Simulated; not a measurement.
# Te2AgSb, r2SCAN: a self-consistent calculation at fixed positions

Program: an electronic-structure code (development build), plane waves with its own PAW datasets. The cell matches entry 4111784 of the Crystallography Open Database, at 1.018 times its volume per atom.

## Input

Lengths are in Å, energies in eV and positions fractional. Keys for the starting density, mixing and convergence are left out.

```yaml
crystal:
  lattice:
    - [4.315609, 0.0, 0.0]
    - [-2.157805, 3.737431, 0.0]
    - [-2.157805, 1.24581, 7.047477]
  atoms:
    - { symbol: Te, position: [0.24998, 0.75002, 0.74994] }
    - { symbol: Te, position: [0.75002, 0.24998, 0.25006] }
    - { symbol: Ag, position: [0.5, 0.5, 0.5] }
    - { symbol: Sb, position: [0.0, 0.0, 0.0] }
kpoints:
  mp_grid: { grid: [5, 5, 3], shift: [0.5, 0.5, 0.5] }
magnetization:
  spin_polarized: false
scf:
  occupations: { method: fermi_dirac }
  lower_state_search: "off"
hamiltonian:
  pseudopotentials: { kind: paw }
  xc: r2scan
basis:
  ecutwfc: 500
```

## Result

- Free energy: -28093.1003 eV per cell, -7023.2751 eV per atom (its zero depends on the PAW datasets)
- Energy extrapolated to zero smearing: -28093.0877 eV per cell
- Valence electrons: 66
- k-points at the start of the run: 24
- Spin: not polarised

Electrons near each atom are the smooth valence density's integral over a sphere (radii in Å: Te 1.40, Ag 1.40, Sb 1.40). The spheres may overlap, only waves up to 11 Å⁻¹ are summed, and the values aren't ionic charges.

| Atom | Electrons |
|---|---|
| Te 1 | 14.09 |
| Te 2 | 14.09 |
| Ag 3 | 17.91 |
| Sb 4 | 12.91 |

Long-wave Fourier components of the smooth valence density, as its integral over the cell times exp(-iG·r), in electrons:

| h k l | d, Å | Re | Im |
|---|---|---|---|
| 0 0 1 | 7.048 | -4.22 | 0.00 |
| 1 -1 -1 | 3.680 | -4.12 | 0.00 |
| 0 1 0 | 3.680 | -4.11 | 0.00 |
| 1 0 0 | 3.680 | -4.11 | 0.00 |
| 0 0 2 | 3.524 | 2.61 | 0.00 |
| 1 -1 0 | 3.524 | 2.61 | 0.00 |
| 1 0 -1 | 3.524 | 2.61 | 0.00 |
| 0 1 1 | 3.524 | 2.61 | 0.00 |
| 1 -1 -2 | 3.052 | 40.7 | 0.00 |
| 0 1 -1 | 3.052 | 40.7 | 0.00 |
| 1 0 1 | 3.052 | 40.7 | 0.00 |
| 1 0 -2 | 2.800 | -3.71 | 0.00 |
| 1 -1 1 | 2.800 | -3.70 | 0.00 |
| 0 1 2 | 2.800 | -3.71 | 0.00 |

This state isn't known to be the ground state.
